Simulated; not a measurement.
# La4In2Ge4, PBE: a self-consistent calculation at fixed positions

Program: an electronic-structure code (development build), plane waves with its own PAW datasets. The cell is a known structure type with other elements put in, then strained and with its atoms displaced. It was generated, and needn't be a real material.

## Input

Lengths are in Å, energies in eV and positions fractional. Keys for the starting density, mixing and convergence are left out.

```yaml
crystal:
  lattice:
    - [7.236996, -0.10393, 0.112324]
    - [-0.10393, 7.436381, 0.253402]
    - [0.064447, 0.145391, 4.392511]
  atoms:
    - { symbol: La, position: [0.155564, 0.69675, 0.498826] }
    - { symbol: La, position: [0.340359, 0.184775, 0.502111] }
    - { symbol: La, position: [0.823494, 0.328774, 0.470103] }
    - { symbol: La, position: [0.66321, 0.814705, 0.510145] }
    - { symbol: In, position: [0.010872, 0.990508, 0.024539] }
    - { symbol: In, position: [0.525543, 0.49583, 0.976938] }
    - { symbol: Ge, position: [0.397794, 0.847671, 0.963602] }
    - { symbol: Ge, position: [0.103541, 0.375856, 0.991032] }
    - { symbol: Ge, position: [0.609887, 0.151607, 0.969662] }
    - { symbol: Ge, position: [0.882277, 0.63467, 0.014702] }
kpoints:
  mp_grid: { grid: [3, 3, 4], shift: [0.0, 0.5, 0.0] }
magnetization:
  spin_polarized: false
scf:
  occupations: { method: fermi_dirac }
  lower_state_search: "off"
hamiltonian:
  pseudopotentials: { kind: paw }
  xc: pbe
basis:
  ecutwfc: 420
```

## Result

- Free energy: -53381.2075 eV per cell, -5338.1208 eV per atom (its zero depends on the PAW datasets)
- Energy extrapolated to zero smearing: -53381.1068 eV per cell
- Valence electrons: 126
- k-points at the start of the run: 19
- Spin: not polarised

Electrons near each atom are the smooth valence density's integral over a sphere (radii in Å: La 1.40, In 1.40, Ge 1.40). The spheres may overlap, only waves up to 11 Å⁻¹ are summed, and the values aren't ionic charges.

| Atom | Electrons |
|---|---|
| La 1 | 8.34 |
| La 2 | 8.32 |
| La 3 | 8.37 |
| La 4 | 8.36 |
| In 5 | 11.51 |
| In 6 | 11.62 |
| Ge 7 | 13.13 |
| Ge 8 | 13.06 |
| Ge 9 | 13.15 |
| Ge 10 | 13.20 |

Long-wave Fourier components of the smooth valence density, as its integral over the cell times exp(-iG·r), in electrons:

| h k l | d, Å | Re | Im |
|---|---|---|---|
| 0 1 0 | 7.421 | -2.95 | 1.61 |
| 1 0 0 | 7.232 | -0.83 | 3.17 |
| 1 -1 0 | 5.259 | -10.3 | -5.14 |
| 1 1 0 | 5.104 | -7.91 | -1.79 |
| 0 0 1 | 4.383 | 38.8 | 3.54 |
| 0 1 1 | 3.891 | -2.86 | 1.14 |
| 1 0 1 | 3.802 | 1.92 | -5.65 |
| 0 2 0 | 3.711 | -5.53 | 2.77 |
| 1 0 -1 | 3.697 | -1.23 | 8.78 |
| 0 1 -1 | 3.667 | -2.40 | -0.57 |
| 2 0 0 | 3.616 | 16.1 | -4.46 |
| 1 1 1 | 3.445 | 1.03 | -1.89 |
| 1 -1 -1 | 3.409 | 1.51 | 2.50 |
| 1 -2 0 | 3.342 | -8.61 | -0.69 |

This state isn't known to be the ground state.
